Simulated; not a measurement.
# Cr4S8Cd, r2SCAN: a self-consistent calculation at fixed positions

Program: an electronic-structure code (development build), plane waves with its own PAW datasets. The cell is a crystal's, with a point defect. It was generated, and needn't be a real material.

## Input

Lengths are in Å, energies in eV and positions fractional. Keys for the starting density, mixing and convergence are left out.

```yaml
crystal:
  lattice:
    - [0.125537, 4.783441, 4.645935]
    - [5.020011, 0.05175, 4.719721]
    - [5.245729, 5.082946, -0.173968]
  atoms:
    - { symbol: Cr, position: [0.604752, 0.639192, 0.627078] }
    - { symbol: Cr, position: [0.132093, 0.594133, 0.649399] }
    - { symbol: Cr, position: [0.594181, 0.644419, 0.153914] }
    - { symbol: Cr, position: [0.633729, 0.144734, 0.595684] }
    - { symbol: S, position: [0.415337, 0.350305, 0.385331] }
    - { symbol: S, position: [0.416465, 0.886459, 0.834537] }
    - { symbol: S, position: [0.389218, 0.383889, 0.842313] }
    - { symbol: S, position: [0.861887, 0.428666, 0.865524] }
    - { symbol: S, position: [0.852087, 0.408408, 0.362421] }
    - { symbol: S, position: [0.88866, 0.906127, 0.828176] }
    - { symbol: S, position: [0.416972, 0.833844, 0.377682] }
    - { symbol: S, position: [0.854339, 0.861427, 0.412139] }
    - { symbol: Cd, position: [0.256141, 0.26409, 0.240528] }
kpoints:
  mp_grid: { grid: [4, 3, 3], shift: [0.5, 0.0, 0.5] }
magnetization:
  spin_polarized: false
scf:
  occupations: { method: fermi_dirac }
  lower_state_search: "off"
hamiltonian:
  pseudopotentials: { kind: paw }
  xc: r2scan
total_charge: -1
basis:
  ecutwfc: 500
```

## Result

- Free energy: -29038.9274 eV per cell, -2233.7636 eV per atom (its zero depends on the PAW datasets)
- Energy extrapolated to zero smearing: -29038.6443 eV per cell
- Valence electrons: 125
- k-points at the start of the run: 18
- Spin: not polarised

Electrons near each atom are the smooth valence density's integral over a sphere (radii in Å: Cr 1.40, S 1.32, Cd 1.40). The spheres may overlap, only waves up to 11 Å⁻¹ are summed, and the values aren't ionic charges.

| Atom | Electrons |
|---|---|
| Cr 1 | 13.90 |
| Cr 2 | 13.73 |
| Cr 3 | 13.68 |
| Cr 4 | 13.95 |
| S 5 | 5.79 |
| S 6 | 5.42 |
| S 7 | 5.68 |
| S 8 | 5.48 |
| S 9 | 5.71 |
| S 10 | 5.29 |
| S 11 | 5.76 |
| S 12 | 5.44 |
| Cd 13 | 19.31 |

Long-wave Fourier components of the smooth valence density, as its integral over the cell times exp(-iG·r), in electrons:

| h k l | d, Å | Re | Im |
|---|---|---|---|
| 0 0 1 | 5.937 | -21.8 | 1.42 |
| 1 1 1 | 5.657 | -19.0 | -0.28 |
| 0 1 0 | 5.598 | -21.0 | 0.68 |
| 1 0 0 | 5.478 | -23.6 | 1.02 |
| 0 1 1 | 5.060 | -16.1 | 0.29 |
| 1 0 1 | 4.894 | -9.67 | -0.82 |
| 1 1 0 | 4.765 | -16.4 | 1.90 |
| 1 1 2 | 3.647 | 15.5 | 3.14 |
| 0 1 -1 | 3.503 | 14.3 | 0.40 |
| 1 0 -1 | 3.500 | 15.4 | -8.73 |
| 1 2 1 | 3.439 | 14.5 | -0.23 |
| 1 -1 0 | 3.401 | 14.8 | 6.68 |
| 2 1 1 | 3.331 | 14.6 | -1.18 |
| 0 1 2 | 3.117 | 18.2 | 18.7 |

This state isn't known to be the ground state.
